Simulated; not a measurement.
# V2Zn6, a composed functional: a self-consistent calculation at fixed positions

Program: an electronic-structure code (development build), plane waves with its own PAW datasets. The cell is strained, with displaced atoms. It was generated, and needn't be a real material.

## Input

Lengths are in Å, energies in eV and positions fractional. Keys for the starting density, mixing and convergence are left out.

```yaml
crystal:
  lattice:
    - [7.633006, -0.057619, -0.049571]
    - [-0.02881, 3.846738, -0.047754]
    - [-0.024785, -0.047754, 3.908372]
  atoms:
    - { symbol: V, position: [0.003407, 0.997816, 0.987029] }
    - { symbol: V, position: [0.503171, 0.973102, 0.958749] }
    - { symbol: Zn, position: [0.014053, 0.496302, 0.483623] }
    - { symbol: Zn, position: [0.475781, 0.457948, 0.549822] }
    - { symbol: Zn, position: [0.236812, 0.987131, 0.479206] }
    - { symbol: Zn, position: [0.756398, 0.986674, 0.505191] }
    - { symbol: Zn, position: [0.241197, 0.475654, 0.987475] }
    - { symbol: Zn, position: [0.736269, 0.501138, 0.006226] }
kpoints:
  mp_grid: { grid: [3, 5, 5], shift: [0.5, 0.5, 0.0] }
magnetization:
  spin_polarized: false
scf:
  occupations: { method: fermi_dirac, width: 0.0266 }
  lower_state_search: "off"
hamiltonian:
  pseudopotentials: { kind: paw }
  xc: { exchange: { rpw86: 0.26, rpbe: 0.74 }, correlation: lyp }
basis:
  ecutwfc: 420
```

## Result

- Free energy: -25828.6614 eV per cell, -3228.5827 eV per atom (its zero depends on the PAW datasets)
- Energy extrapolated to zero smearing: -25828.6567 eV per cell
- Valence electrons: 98
- k-points at the start of the run: 38
- Spin: not polarised

Electrons near each atom are the smooth valence density's integral over a sphere (radii in Å: V 1.40, Zn 1.40). The spheres may overlap, only waves up to 11 Å⁻¹ are summed, and the values aren't ionic charges.

| Atom | Electrons |
|---|---|
| V 1 | 12.15 |
| V 2 | 12.14 |
| Zn 3 | 11.56 |
| Zn 4 | 11.54 |
| Zn 5 | 11.60 |
| Zn 6 | 11.44 |
| Zn 7 | 11.60 |
| Zn 8 | 11.48 |

Long-wave Fourier components of the smooth valence density, as the integral over the cell of the density times exp(-iG·r), in electrons:

| h k l | d, Å | Re | Im |
|---|---|---|---|
| 1 0 0 | 7.632 | 1.12 | -2.70 |
| 0 0 1 | 3.907 | 0.78 | 4.77 |
| 0 1 0 | 3.845 | 0.77 | -0.75 |
| 2 0 0 | 3.816 | 0.25 | -3.13 |
| 1 0 -1 | 3.497 | -1.47 | 7.40 |
| 1 0 1 | 3.460 | -1.67 | -3.37 |
| 1 -1 0 | 3.455 | 3.04 | 1.33 |
| 1 1 0 | 3.413 | -0.73 | 2.75 |
| 0 1 -1 | 2.775 | -1.83 | 1.12 |
| 2 0 -1 | 2.748 | 1.00 | -7.79 |
| 2 -1 0 | 2.730 | -0.61 | 0.94 |
| 2 0 1 | 2.712 | -0.98 | 1.50 |
| 0 1 1 | 2.707 | -1.04 | 1.00 |
| 2 1 0 | 2.688 | 0.48 | -0.91 |

This state isn't known to be the ground state.
